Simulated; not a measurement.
# V2Ca6N6, PBE: a self-consistent calculation at fixed positions

Program: an electronic-structure code (development build), plane waves with its own PAW datasets. The cell is strained, with displaced atoms. It was generated, and needn't be a real material.

## Input

Lengths are in Å, energies in eV and positions fractional. Keys for the starting density, mixing and convergence are left out.

```yaml
crystal:
  lattice:
    - [6.474157, -0.070882, -0.036093]
    - [-0.053439, 4.869776, 0.014227]
    - [1.213762, 0.004848, 6.420416]
  atoms:
    - { symbol: V, position: [0.788773, 0.303793, 0.298527] }
    - { symbol: V, position: [0.196215, 0.728565, 0.692232] }
    - { symbol: Ca, position: [0.395186, 0.265306, 0.914337] }
    - { symbol: Ca, position: [0.610321, 0.707033, 0.107058] }
    - { symbol: Ca, position: [0.876929, 0.20436, 0.827823] }
    - { symbol: Ca, position: [0.07756, 0.769811, 0.207217] }
    - { symbol: Ca, position: [0.333577, 0.269216, 0.444921] }
    - { symbol: Ca, position: [0.666478, 0.787975, 0.605034] }
    - { symbol: "N", position: [0.609836, 0.255665, 0.123109] }
    - { symbol: "N", position: [0.370895, 0.767523, 0.884619] }
    - { symbol: "N", position: [0.33869, 0.728355, 0.394338] }
    - { symbol: "N", position: [0.678778, 0.280602, 0.563804] }
    - { symbol: "N", position: [0.9337, 0.748268, 0.803195] }
    - { symbol: "N", position: [0.065274, 0.239448, 0.192838] }
kpoints:
  mp_grid: { grid: [3, 4, 3], shift: [0.0, 0.0, 0.5] }
magnetization:
  spin_polarized: false
scf:
  occupations: { method: fermi_dirac }
  lower_state_search: "off"
hamiltonian:
  pseudopotentials: { kind: paw }
  xc: pbe
basis:
  ecutwfc: 420
```

## Result

- Free energy: -19041.5904 eV per cell, -1360.1136 eV per atom (its zero depends on the PAW datasets)
- Energy extrapolated to zero smearing: -19041.5797 eV per cell
- Valence electrons: 116
- k-points at the start of the run: 19
- Spin: not polarised

Electrons near each atom are the smooth valence density's integral over a sphere (radii in Å: V 1.40, Ca 1.40, N 1.02). The spheres may overlap, only waves up to 11 Å⁻¹ are summed, and the values aren't ionic charges.

| Atom | Electrons |
|---|---|
| V 1 | 13.74 |
| V 2 | 13.35 |
| Ca 3 | 8.83 |
| Ca 4 | 8.87 |
| Ca 5 | 8.75 |
| Ca 6 | 8.73 |
| Ca 7 | 8.73 |
| Ca 8 | 8.74 |
| N 9 | 5.06 |
| N 10 | 4.91 |
| N 11 | 4.84 |
| N 12 | 4.97 |
| N 13 | 4.97 |
| N 14 | 4.84 |

Long-wave Fourier components of the smooth valence density, as its integral over the cell times exp(-iG·r), in electrons:

| h k l | d, Å | Re | Im |
|---|---|---|---|
| 0 0 1 | 6.427 | -0.05 | -0.82 |
| 1 0 0 | 6.367 | -4.36 | 2.30 |
| 1 0 1 | 4.996 | 8.11 | 1.47 |
| 0 1 0 | 4.869 | -4.71 | 0.40 |
| 1 0 -1 | 4.163 | -6.00 | 1.66 |
| 1 -1 0 | 3.910 | -12.1 | -3.01 |
| 0 1 1 | 3.892 | -11.8 | 3.99 |
| 0 1 -1 | 3.870 | 15.0 | -5.95 |
| 1 1 0 | 3.826 | 18.1 | 2.10 |
| 1 -1 1 | 3.510 | 1.52 | -0.84 |
| 1 1 1 | 3.464 | -9.58 | -3.63 |
| 0 0 2 | 3.213 | -13.7 | -0.69 |
| 1 -1 -1 | 3.193 | 7.90 | -0.24 |
| 2 0 0 | 3.183 | -12.8 | 0.10 |

This state isn't known to be the ground state.
